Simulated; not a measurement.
# BrH3Rh2, r2SCAN: a self-consistent calculation at fixed positions

Program: an electronic-structure code (development build), plane waves with its own PAW datasets. The cell is a known structure type with other elements put in, at an estimated volume. It was generated, and needn't be a real material.

## Input

Lengths are in Å, energies in eV and positions fractional. Keys for the starting density, mixing and convergence are left out.

```yaml
crystal:
  lattice:
    - [1.889152, 3.272107, 0.0]
    - [-1.889152, 3.272107, 0.0]
    - [0.0, 0.0, 6.407118]
  atoms:
    - { symbol: Br, position: [0.0, 0.0, 0.5] }
    - { symbol: H, position: [0.3333, 0.3334, 0.1455] }
    - { symbol: H, position: [0.6667, 0.6666, 0.8545] }
    - { symbol: H, position: [0.0, 0.0, 0.0] }
    - { symbol: Rh, position: [0.3333, 0.3334, 0.80057] }
    - { symbol: Rh, position: [0.6667, 0.6666, 0.19943] }
kpoints:
  mp_grid: { grid: [6, 6, 3], shift: [0.0, 0.0, 0.5] }
magnetization:
  spin_polarized: false
scf:
  occupations: { method: gaussian, width: 0.1038 }
  lower_state_search: "off"
hamiltonian:
  pseudopotentials: { kind: paw }
  xc: r2scan
basis:
  ecutwfc: 500
```

## Result

- Free energy: -15666.8353 eV per cell, -2611.1392 eV per atom (its zero depends on the PAW datasets)
- Energy extrapolated to zero smearing: -15666.8284 eV per cell
- Valence electrons: 44
- k-points at the start of the run: 34
- Spin: not polarised

Electrons near each atom are the smooth valence density's integral over a sphere (radii in Å: Br 1.40, H 0.66, Rh 1.40). The spheres may overlap, only waves up to 11 Å⁻¹ are summed, and the values aren't ionic charges.

| Atom | Electrons |
|---|---|
| Br 1 | 6.02 |
| H 2 | 0.52 |
| H 3 | 0.52 |
| H 4 | 0.44 |
| Rh 5 | 15.78 |
| Rh 6 | 15.78 |

Long-wave Fourier components of the smooth valence density, as its integral over the cell times exp(-iG·r), in electrons:

| h k l | d, Å | Re | Im |
|---|---|---|---|
| 0 0 1 | 6.407 | 5.77 | 0.00 |
| 0 1 0 | 3.272 | -8.24 | 0.00 |
| 1 1 0 | 3.272 | -8.22 | 0.00 |
| 1 0 0 | 3.272 | -8.22 | 0.00 |
| 0 0 2 | 3.204 | -14.6 | 0.00 |
| 0 1 1 | 2.914 | 10.6 | 0.00 |
| 0 1 -1 | 2.914 | -22.0 | 0.00 |
| 1 0 1 | 2.914 | 10.6 | 0.00 |
| 1 0 -1 | 2.914 | -22.0 | 0.00 |
| 1 1 1 | 2.914 | -22.0 | 0.00 |
| 1 1 -1 | 2.914 | 10.6 | 0.00 |
| 0 1 2 | 2.289 | 16.1 | 0.00 |
| 0 1 -2 | 2.289 | 0.85 | 0.00 |
| 1 1 2 | 2.289 | 0.84 | 0.00 |

This state isn't known to be the ground state.
